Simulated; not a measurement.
# P2K4BeNd2Ni4Pb2, PBE: a self-consistent calculation at fixed positions

Program: an electronic-structure code (development build), plane waves with its own PAW datasets. The cell is a stack of two films. It was generated, and needn't be a real material.

## Input

Lengths are in Å, energies in eV and positions fractional. Keys for the starting density, mixing and convergence are left out.

```yaml
crystal:
  lattice:
    - [5.298688, -0.058997, -0.051452]
    - [-2.700438, 4.507159, 0.135357]
    - [-0.167796, 0.412845, 17.682336]
  atoms:
    - { symbol: P, position: [0.346912, 0.257255, 0.42847] }
    - { symbol: P, position: [0.358698, 0.277949, 0.15086] }
    - { symbol: K, position: [0.690282, 0.925803, 0.36415] }
    - { symbol: K, position: [0.02116, 0.578282, 0.215299] }
    - { symbol: K, position: [0.68444, 0.931006, 0.073719] }
    - { symbol: K, position: [0.992015, 0.563368, 0.507468] }
    - { symbol: Be, position: [0.353088, 0.261585, 0.293115] }
    - { symbol: Nd, position: [0.693175, 0.549775, 0.711896] }
    - { symbol: Nd, position: [0.357574, 0.848998, 0.90864] }
    - { symbol: Ni, position: [0.028817, 0.195345, 0.660147] }
    - { symbol: Ni, position: [0.718549, 0.536996, 0.860747] }
    - { symbol: Ni, position: [0.359863, 0.85883, 0.76293] }
    - { symbol: Ni, position: [0.040501, 0.211183, 0.956341] }
    - { symbol: Pb, position: [0.375944, 0.881767, 0.619163] }
    - { symbol: Pb, position: [0.058893, 0.208839, 0.809484] }
kpoints:
  mp_grid: { grid: [4, 4, 1], shift: [0.5, 0.5, 0.5] }
magnetization:
  spin_polarized: false
scf:
  occupations: { method: fermi_dirac }
  lower_state_search: "off"
hamiltonian:
  pseudopotentials: { kind: paw }
  xc: pbe
basis:
  ecutwfc: 420
```

## Result

- Free energy: -69582.8850 eV per cell, -4638.8590 eV per atom (its zero depends on the PAW datasets)
- Energy extrapolated to zero smearing: -69582.1599 eV per cell
- Valence electrons: 176
- k-points at the start of the run: 8
- Spin: not polarised

Electrons near each atom are the smooth valence density's integral over a sphere (radii in Å: P 1.39, K 1.40, Be 1.31, Nd 1.40, Ni 1.38, Pb 1.40). The spheres may overlap, only waves up to 11 Å⁻¹ are summed, and the values aren't ionic charges.

| Atom | Electrons |
|---|---|
| P 1 | 4.21 |
| P 2 | 4.19 |
| K 3 | 7.87 |
| K 4 | 7.86 |
| K 5 | 7.91 |
| K 6 | 7.93 |
| Be 7 | 1.41 |
| Nd 8 | 11.58 |
| Nd 9 | 11.58 |
| Ni 10 | 17.28 |
| Ni 11 | 17.30 |
| Ni 12 | 17.49 |
| Ni 13 | 17.31 |
| Pb 14 | 12.12 |
| Pb 15 | 12.12 |

Long-wave Fourier components of the smooth valence density, as its integral over the cell times exp(-iG·r), in electrons:

| h k l | d, Å | Re | Im |
|---|---|---|---|
| 0 0 1 | 17.665 | 16.8 | 67.4 |
| 0 0 2 | 8.832 | -22.9 | 12.3 |
| 0 0 3 | 5.888 | 3.51 | 4.24 |
| 1 -1 0 | 4.602 | -6.32 | 18.3 |
| 1 0 0 | 4.515 | 14.0 | -7.50 |
| 1 -1 -1 | 4.498 | 11.4 | 9.16 |
| 0 1 0 | 4.473 | 9.51 | -2.94 |
| 0 0 4 | 4.416 | -13.4 | 19.0 |
| 1 -1 1 | 4.410 | 7.77 | 5.06 |
| 0 1 1 | 4.386 | 0.48 | -2.03 |
| 1 0 1 | 4.383 | 12.7 | 6.78 |
| 1 0 -1 | 4.366 | -6.80 | 1.94 |
| 0 1 -1 | 4.288 | -0.61 | -10.7 |
| 1 -1 -2 | 4.151 | -3.91 | 4.03 |

This state isn't known to be the ground state.
